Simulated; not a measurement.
# YOTa, PBE: a self-consistent calculation at fixed positions

Program: an electronic-structure code (development build), plane waves with its own PAW datasets. The system is an isolated atom, molecule or cluster in a periodic box.

## Input

Lengths are in Å, energies in eV and positions fractional. Keys for the starting density, mixing and convergence are left out.

```yaml
crystal:
  lattice:
    - [13.566097, 0.0, 0.0]
    - [0.0, 13.094676, 0.0]
    - [0.0, 0.0, 13.771174]
  atoms:
    - { symbol: "Y", position: [0.576733795, 0.534162787, 0.583036944] }
    - { symbol: O, position: [0.471683129, 0.56149579, 0.468237599] }
    - { symbol: Ta, position: [0.423266205, 0.43850421, 0.416963056] }
kpoints:
  mp_grid: { grid: [1, 1, 1], shift: [0.0, 0.0, 0.0] }
magnetization:
  spin_polarized: false
scf:
  occupations: { method: fermi_dirac, width: 0.0852 }
  lower_state_search: "off"
hamiltonian:
  pseudopotentials: { kind: paw }
  xc: pbe
basis:
  ecutwfc: 420
```

## Result

- Free energy: -14340.9524 eV per cell, -4780.3175 eV per atom (its zero depends on the PAW datasets)
- Energy extrapolated to zero smearing: -14340.8126 eV per cell
- Valence electrons: 30
- k-points at the start of the run: 1
- Spin: not polarised

Electrons near each atom are the smooth valence density's integral over a sphere (radii in Å: Y 1.40, O 0.95, Ta 1.40). The spheres may overlap, only waves up to 11 Å⁻¹ are summed, and the values aren't ionic charges.

| Atom | Electrons |
|---|---|
| Y 1 | 8.72 |
| O 2 | 5.67 |
| Ta 3 | 11.06 |

Long-wave Fourier components of the smooth valence density, as its integral over the cell times exp(-iG·r), in electrons:

| h k l | d, Å | Re | Im |
|---|---|---|---|
| 0 0 1 | 13.771 | -25.7 | -2.24 |
| 1 0 0 | 13.566 | -26.1 | -2.04 |
| 0 1 0 | 13.095 | -27.1 | -0.19 |
| 1 0 1 | 9.664 | 17.3 | 3.94 |
| 1 0 -1 | 9.664 | 27.6 | -0.21 |
| 0 1 1 | 9.489 | 20.5 | 1.75 |
| 0 1 -1 | 9.489 | 26.0 | -1.96 |
| 1 1 0 | 9.422 | 21.1 | 1.61 |
| 1 -1 0 | 9.422 | 26.2 | 1.76 |
| 1 1 1 | 7.776 | -11.4 | -2.58 |
| 1 1 -1 | 7.776 | -25.3 | 0.14 |
| 1 -1 1 | 7.776 | -20.1 | -3.96 |
| 1 -1 -1 | 7.776 | -24.8 | 0.22 |
| 0 0 2 | 6.886 | 15.5 | 3.97 |

This state isn't known to be the ground state.
